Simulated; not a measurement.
# Re2Pd2Se8, r2SCAN: a self-consistent calculation at fixed positions

Program: an electronic-structure code (development build), plane waves with its own PAW datasets. The cell is a known structure type with other elements put in, then strained and with its atoms displaced. It was generated, and needn't be a real material.

## Input

Lengths are in Å, energies in eV and positions fractional. Keys for the starting density, mixing and convergence are left out.

```yaml
crystal:
  lattice:
    - [-0.012252, 6.76505, 0.017408]
    - [6.783001, -0.012252, 0.01945]
    - [3.364027, 3.357292, -7.43648]
  atoms:
    - { symbol: Re, position: [0.375418, 0.12377, 0.744759] }
    - { symbol: Re, position: [0.619257, 0.878017, 0.251095] }
    - { symbol: Pd, position: [0.124202, 0.373607, 0.250825] }
    - { symbol: Pd, position: [0.870459, 0.627503, 0.744396] }
    - { symbol: Se, position: [0.430328, 0.270646, 0.918393] }
    - { symbol: Se, position: [0.771897, 0.662253, 0.417638] }
    - { symbol: Se, position: [0.157724, 0.803875, 0.919737] }
    - { symbol: Se, position: [0.312311, 0.926516, 0.410817] }
    - { symbol: Se, position: [0.573143, 0.73029, 0.077385] }
    - { symbol: Se, position: [0.221407, 0.343572, 0.58314] }
    - { symbol: Se, position: [0.841758, 0.188356, 0.081677] }
    - { symbol: Se, position: [0.689626, 0.070784, 0.583931] }
kpoints:
  mp_grid: { grid: [3, 3, 3], shift: [0.0, 0.5, 0.5] }
magnetization:
  spin_polarized: false
scf:
  occupations: { method: fermi_dirac }
  lower_state_search: "off"
hamiltonian:
  pseudopotentials: { kind: paw }
  xc: r2scan
basis:
  ecutwfc: 500
```

## Result

- Free energy: -79554.1584 eV per cell, -6629.5132 eV per atom (its zero depends on the PAW datasets)
- Energy extrapolated to zero smearing: -79554.0020 eV per cell
- Valence electrons: 194
- k-points at the start of the run: 14
- Spin: not polarised

Electrons near each atom are the smooth valence density's integral over a sphere (radii in Å: Re 1.40, Pd 1.40, Se 1.40). The spheres may overlap, only waves up to 11 Å⁻¹ are summed, and the values aren't ionic charges.

| Atom | Electrons |
|---|---|
| Re 1 | 14.21 |
| Re 2 | 14.36 |
| Pd 3 | 16.85 |
| Pd 4 | 16.85 |
| Se 5 | 15.08 |
| Se 6 | 15.13 |
| Se 7 | 15.09 |
| Se 8 | 15.27 |
| Se 9 | 15.10 |
| Se 10 | 15.15 |
| Se 11 | 15.15 |
| Se 12 | 15.17 |

Long-wave Fourier components of the smooth valence density, as its integral over the cell times exp(-iG·r), in electrons:

| h k l | d, Å | Re | Im |
|---|---|---|---|
| 0 0 1 | 7.455 | -0.36 | -0.15 |
| 0 1 0 | 6.187 | 12.8 | 0.74 |
| 1 0 0 | 6.172 | -12.4 | 0.55 |
| 0 1 1 | 6.161 | 11.1 | -1.02 |
| 1 0 1 | 6.149 | 8.95 | -0.18 |
| 1 -1 0 | 4.799 | -1.16 | 1.34 |
| 1 1 1 | 4.781 | 2.00 | 0.20 |
| 1 1 0 | 4.039 | -53.6 | 0.09 |
| 1 -1 1 | 4.036 | 50.5 | 1.04 |
| 1 -1 -1 | 4.034 | -53.0 | -1.07 |
| 0 1 -1 | 4.020 | -13.9 | 0.89 |
| 1 0 -1 | 4.015 | -13.7 | -0.24 |
| 1 1 2 | 4.011 | 52.5 | 2.63 |
| 0 1 2 | 3.998 | -15.7 | 1.05 |

This state isn't known to be the ground state.
